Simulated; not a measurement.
# Ca2Mo2O8, a composed functional: a self-consistent calculation at fixed positions

Program: an electronic-structure code (development build), plane waves with its own PAW datasets. The cell is disordered. It was generated, and needn't be a real material.

## Input

Lengths are in Å, energies in eV and positions fractional. Keys for the starting density, mixing and convergence are left out.

```yaml
crystal:
  lattice:
    - [5.467593, -0.157212, -0.15828]
    - [0.385607, 4.73238, 0.302836]
    - [0.670915, -0.403682, 5.743129]
  atoms:
    - { symbol: Ca, position: [0.862697, 0.268423, 0.552331] }
    - { symbol: Ca, position: [0.691718, 0.072504, 0.067753] }
    - { symbol: Mo, position: [0.103363, 0.75393, 0.771416] }
    - { symbol: Mo, position: [0.281878, 0.718586, 0.284483] }
    - { symbol: O, position: [0.336505, 0.219698, 0.347249] }
    - { symbol: O, position: [0.918598, 0.616565, 0.128357] }
    - { symbol: O, position: [0.527508, 0.775442, 0.773863] }
    - { symbol: O, position: [0.69408, 0.689525, 0.357796] }
    - { symbol: O, position: [0.433594, 0.447501, 0.647197] }
    - { symbol: O, position: [0.48756, 0.994494, 0.534817] }
    - { symbol: O, position: [0.07423, 0.288862, 0.157555] }
    - { symbol: O, position: [0.443155, 0.487056, 0.946935] }
kpoints:
  mp_grid: { grid: [4, 4, 3], shift: [0.5, 0.5, 0.5] }
magnetization:
  spin_polarized: false
scf:
  occupations: { method: gaussian, width: 0.2253 }
  lower_state_search: "off"
hamiltonian:
  pseudopotentials: { kind: paw }
  xc: { exchange: r2scan, correlation: pbe }
basis:
  ecutwfc: 500
```

## Result

- Free energy: -18101.2842 eV per cell, -1508.4403 eV per atom (its zero depends on the PAW datasets)
- Energy extrapolated to zero smearing: -18101.1554 eV per cell
- Valence electrons: 96
- k-points at the start of the run: 24
- Spin: not polarised

Electrons near each atom are the smooth valence density's integral over a sphere (radii in Å: Ca 1.40, Mo 1.40, O 0.95). The spheres may overlap, only waves up to 11 Å⁻¹ are summed, and the values aren't ionic charges.

| Atom | Electrons |
|---|---|
| Ca 1 | 8.49 |
| Ca 2 | 8.51 |
| Mo 3 | 12.28 |
| Mo 4 | 12.18 |
| O 5 | 5.50 |
| O 6 | 5.54 |
| O 7 | 5.50 |
| O 8 | 5.49 |
| O 9 | 5.45 |
| O 10 | 5.50 |
| O 11 | 5.48 |
| O 12 | 5.53 |

Long-wave Fourier components of the smooth valence density, as its integral over the cell times exp(-iG·r), in electrons:

| h k l | d, Å | Re | Im |
|---|---|---|---|
| 0 0 1 | 5.773 | -3.76 | -5.11 |
| 1 0 0 | 5.444 | -6.84 | -7.47 |
| 0 1 0 | 4.752 | -6.26 | 11.6 |
| 1 0 1 | 4.149 | 4.49 | -0.26 |
| 1 0 -1 | 3.796 | 6.12 | 4.73 |
| 1 1 0 | 3.673 | 5.08 | 4.88 |
| 0 1 -1 | 3.671 | 2.33 | 3.18 |
| 0 1 1 | 3.666 | -7.18 | 3.55 |
| 1 -1 0 | 3.493 | -10.3 | 7.10 |
| 1 1 1 | 3.185 | -3.10 | 21.2 |
| 1 -1 1 | 3.069 | 5.19 | 2.82 |
| 1 1 -1 | 3.019 | 5.83 | -1.81 |
| 1 -1 -1 | 2.915 | -0.46 | 1.42 |
| 0 0 2 | 2.887 | -7.78 | -4.46 |

This state isn't known to be the ground state.
